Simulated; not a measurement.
# Al4Lu9, PBE: a self-consistent calculation at fixed positions

Program: an electronic-structure code (development build), plane waves with its own PAW datasets. The cell is a known structure type with other elements put in, then strained and with its atoms displaced. It was generated, and needn't be a real material.

## Input

Lengths are in Å, energies in eV and positions fractional. Keys for the starting density, mixing and convergence are left out.

```yaml
crystal:
  lattice:
    - [0.136959, 5.423476, 0.050338]
    - [11.607984, -2.424143, 0.025572]
    - [1.726765, -0.015288, -6.459324]
  atoms:
    - { symbol: Al, position: [0.842557, 0.696851, 0.195739] }
    - { symbol: Al, position: [0.149084, 0.299471, 0.789439] }
    - { symbol: Al, position: [0.370255, 0.776262, 0.950979] }
    - { symbol: Al, position: [0.617679, 0.224042, 0.063691] }
    - { symbol: Lu, position: [0.983873, 0.999334, 0.010996] }
    - { symbol: Lu, position: [0.91539, 0.83916, 0.644592] }
    - { symbol: Lu, position: [0.093911, 0.175357, 0.371916] }
    - { symbol: Lu, position: [0.239314, 0.470042, 0.171766] }
    - { symbol: Lu, position: [0.776173, 0.534558, 0.839276] }
    - { symbol: Lu, position: [0.305793, 0.615992, 0.514311] }
    - { symbol: Lu, position: [0.71372, 0.385932, 0.48157] }
    - { symbol: Lu, position: [0.458959, 0.920889, 0.338353] }
    - { symbol: Lu, position: [0.534653, 0.105013, 0.659281] }
kpoints:
  mp_grid: { grid: [4, 2, 3], shift: [0.5, 0.5, 0.0] }
magnetization:
  spin_polarized: false
scf:
  occupations: { method: fermi_dirac, width: 0.0376 }
  lower_state_search: "off"
hamiltonian:
  pseudopotentials: { kind: paw }
  xc: pbe
basis:
  ecutwfc: 420
```

## Result

- Free energy: -134738.4367 eV per cell, -10364.4951 eV per atom (its zero depends on the PAW datasets)
- Energy extrapolated to zero smearing: -134738.3968 eV per cell
- Valence electrons: 237
- k-points at the start of the run: 12
- Spin: not polarised

Electrons near each atom are the smooth valence density's integral over a sphere (radii in Å: Al 1.40, Lu 1.40). The spheres may overlap, only waves up to 11 Å⁻¹ are summed, and the values aren't ionic charges.

| Atom | Electrons |
|---|---|
| Al 1 | 1.67 |
| Al 2 | 1.67 |
| Al 3 | 1.67 |
| Al 4 | 1.68 |
| Lu 5 | 22.69 |
| Lu 6 | 22.69 |
| Lu 7 | 22.73 |
| Lu 8 | 22.76 |
| Lu 9 | 22.73 |
| Lu 10 | 22.72 |
| Lu 11 | 22.76 |
| Lu 12 | 22.73 |
| Lu 13 | 22.77 |

Long-wave Fourier components of the smooth valence density, as its integral over the cell times exp(-iG·r), in electrons:

| h k l | d, Å | Re | Im |
|---|---|---|---|
| 0 1 0 | 11.281 | 3.84 | -3.40 |
| 0 0 1 | 6.466 | -48.2 | -1.72 |
| 0 1 1 | 6.350 | -17.5 | 4.76 |
| 0 2 0 | 5.641 | 55.9 | -1.92 |
| 1 0 0 | 5.332 | 8.26 | 0.73 |
| 1 -1 0 | 5.206 | 3.82 | -0.62 |
| 0 1 -1 | 5.080 | 16.4 | 4.40 |
| 0 2 1 | 4.915 | 58.3 | -5.26 |
| 1 1 0 | 4.510 | 11.3 | 2.46 |
| 1 -2 0 | 4.290 | 20.9 | -4.12 |
| 1 -1 -1 | 4.215 | -20.2 | -0.01 |
| 1 0 1 | 4.202 | -20.7 | 6.22 |
| 1 0 -1 | 4.031 | 81.3 | 2.39 |
| 1 1 1 | 3.964 | -25.8 | 4.21 |

This state isn't known to be the ground state.
